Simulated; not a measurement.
# ZrCs2Cl6, r2SCAN with spin-orbit coupling: a self-consistent calculation at fixed positions

Program: an electronic-structure code (development build), plane waves with its own PAW datasets. The cell is strained, with displaced atoms. It was generated, and needn't be a real material.

## Input

Lengths are in Å, energies in eV and positions fractional. Keys for the starting density, mixing and convergence are left out.

```yaml
crystal:
  lattice:
    - [0.003041, 5.234209, 5.109984]
    - [5.214091, 0.00538, 5.107644]
    - [5.194776, 5.212555, 0.024695]
  atoms:
    - { symbol: Zr, position: [0.999975, 0.99189, 0.015602] }
    - { symbol: Cs, position: [0.245928, 0.247695, 0.257502] }
    - { symbol: Cs, position: [0.747689, 0.748207, 0.7577] }
    - { symbol: Cl, position: [0.758885, 0.239774, 0.24128] }
    - { symbol: Cl, position: [0.23676, 0.767994, 0.251723] }
    - { symbol: Cl, position: [0.241814, 0.76725, 0.762996] }
    - { symbol: Cl, position: [0.770789, 0.243555, 0.756566] }
    - { symbol: Cl, position: [0.236019, 0.230087, 0.764356] }
    - { symbol: Cl, position: [0.762659, 0.770226, 0.235397] }
kpoints:
  mp_grid: { grid: [3, 3, 3], shift: [0.0, 0.5, 0.5] }
magnetization:
  noncollinear: true
  spin_orbit: true
scf:
  occupations: { method: fermi_dirac }
hamiltonian:
  pseudopotentials: { kind: paw_fr }
  xc: r2scan
basis:
  ecutwfc: 500
```

## Result

- Free energy: -22055.9462 eV per cell, -2450.6607 eV per atom (its zero depends on the PAW datasets)
- Energy extrapolated to zero smearing: -22055.9462 eV per cell
- Valence electrons: 72
- k-points at the start of the run: 14
- Spin: spinor wavefunctions, with every site's spin moment under 0.01 μB

Electrons near each atom are the smooth valence density's integral over a sphere (radii in Å: Zr 1.40, Cs 1.40, Cl 1.28). The spheres may overlap, only waves up to 11 Å⁻¹ are summed, and the values aren't ionic charges.

| Atom | Electrons |
|---|---|
| Zr 1 | 10.00 |
| Cs 2 | 6.68 |
| Cs 3 | 6.68 |
| Cl 4 | 6.26 |
| Cl 5 | 6.26 |
| Cl 6 | 6.26 |
| Cl 7 | 6.25 |
| Cl 8 | 6.28 |
| Cl 9 | 6.30 |

Long-wave Fourier components of the smooth valence density, as the integral over the cell of the density times exp(-iG·r), in electrons:

| h k l | d, Å | Re | Im |
|---|---|---|---|
| 1 1 1 | 5.986 | 12.5 | -0.52 |
| 1 0 0 | 5.981 | 12.5 | -0.04 |
| 0 1 0 | 5.977 | 12.9 | 0.35 |
| 0 0 1 | 5.947 | 11.5 | -0.85 |
| 1 0 1 | 5.221 | 8.31 | -0.11 |
| 0 1 1 | 5.203 | 8.36 | -0.31 |
| 1 1 0 | 5.096 | 8.51 | -0.91 |
| 1 -1 0 | 3.691 | 6.71 | -0.55 |
| 1 1 2 | 3.679 | 6.55 | -0.06 |
| 2 1 1 | 3.656 | 6.74 | 0.26 |
| 1 2 1 | 3.649 | 6.80 | -0.57 |
| 0 1 -1 | 3.637 | 6.53 | 1.58 |
| 1 0 -1 | 3.633 | 6.48 | 1.14 |
| 2 0 1 | 3.146 | 5.11 | -0.47 |

This state isn't known to be the ground state.
